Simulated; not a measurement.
# Si4Th2Os4, LDA with spin-orbit coupling: a self-consistent calculation at fixed positions

Program: an electronic-structure code (development build), plane waves with its own PAW datasets. The cell is strained, with displaced atoms. It was generated, and needn't be a real material.

## Input

Lengths are in Å, energies in eV and positions fractional. Keys for the starting density, mixing and convergence are left out.

```yaml
crystal:
  lattice:
    - [-2.168373, 6.430223, 4.962477]
    - [4.198713, -0.026109, -0.025499]
    - [2.116155, 2.10808, -4.939516]
  atoms:
    - { symbol: Si, position: [0.196093, 0.371144, 0.454808] }
    - { symbol: Si, position: [0.69285, 0.403957, 0.941327] }
    - { symbol: Si, position: [0.321947, 0.59416, 0.066667] }
    - { symbol: Si, position: [0.812754, 0.626218, 0.566086] }
    - { symbol: Th, position: [0.013592, 0.983117, 0.015976] }
    - { symbol: Th, position: [0.503417, 0.983745, 0.501218] }
    - { symbol: Os, position: [0.38136, 0.263071, 0.862287] }
    - { symbol: Os, position: [0.865076, 0.243892, 0.374423] }
    - { symbol: Os, position: [0.12112, 0.735188, 0.604153] }
    - { symbol: Os, position: [0.63101, 0.750625, 0.147002] }
kpoints:
  mp_grid: { grid: [3, 5, 4], shift: [0.5, 0.5, 0.5] }
magnetization:
  noncollinear: true
  spin_orbit: true
scf:
  occupations: { method: fermi_dirac, width: 0.1098 }
hamiltonian:
  pseudopotentials: { kind: paw_fr }
  xc: lda
basis:
  ecutwfc: 420
```

## Result

- Free energy: -72912.5017 eV per cell, -7291.2502 eV per atom (its zero depends on the PAW datasets)
- Energy extrapolated to zero smearing: -72912.3975 eV per cell
- Valence electrons: 104
- k-points at the start of the run: 30
- Spin: spinor wavefunctions, with every site's spin moment under 0.01 μB

Electrons near each atom are the smooth valence density's integral over a sphere (radii in Å: Si 1.40, Th 1.40, Os 1.40). The spheres may overlap, only waves up to 11 Å⁻¹ are summed, and the values aren't ionic charges.

| Atom | Electrons |
|---|---|
| Si 1 | 4.10 |
| Si 2 | 3.97 |
| Si 3 | 3.86 |
| Si 4 | 4.08 |
| Th 5 | 8.52 |
| Th 6 | 8.56 |
| Os 7 | 15.11 |
| Os 8 | 15.09 |
| Os 9 | 15.09 |
| Os 10 | 15.11 |

Long-wave Fourier components of the smooth valence density, as its integral over the cell times exp(-iG·r), in electrons:

| h k l | d, Å | Re | Im |
|---|---|---|---|
| 1 0 0 | 7.851 | -0.71 | 1.11 |
| 0 0 1 | 5.197 | -3.41 | -2.36 |
| 1 0 -1 | 4.932 | -36.2 | 0.88 |
| 2 0 0 | 3.925 | 5.54 | -0.96 |
| 1 0 1 | 3.910 | 8.01 | -1.14 |
| 1 -1 -1 | 3.880 | 7.85 | -1.54 |
| 0 1 0 | 3.846 | 4.36 | 1.19 |
| 1 -1 0 | 3.709 | 0.66 | 0.03 |
| 0 1 1 | 3.689 | 2.13 | -3.64 |
| 2 0 -1 | 3.589 | 3.26 | -1.00 |
| 2 -1 -1 | 3.300 | 2.92 | -1.08 |
| 1 1 0 | 3.245 | 0.23 | 2.30 |
| 2 -1 0 | 3.012 | -24.8 | -1.78 |
| 1 1 1 | 2.975 | -24.0 | -1.57 |

This state isn't known to be the ground state.
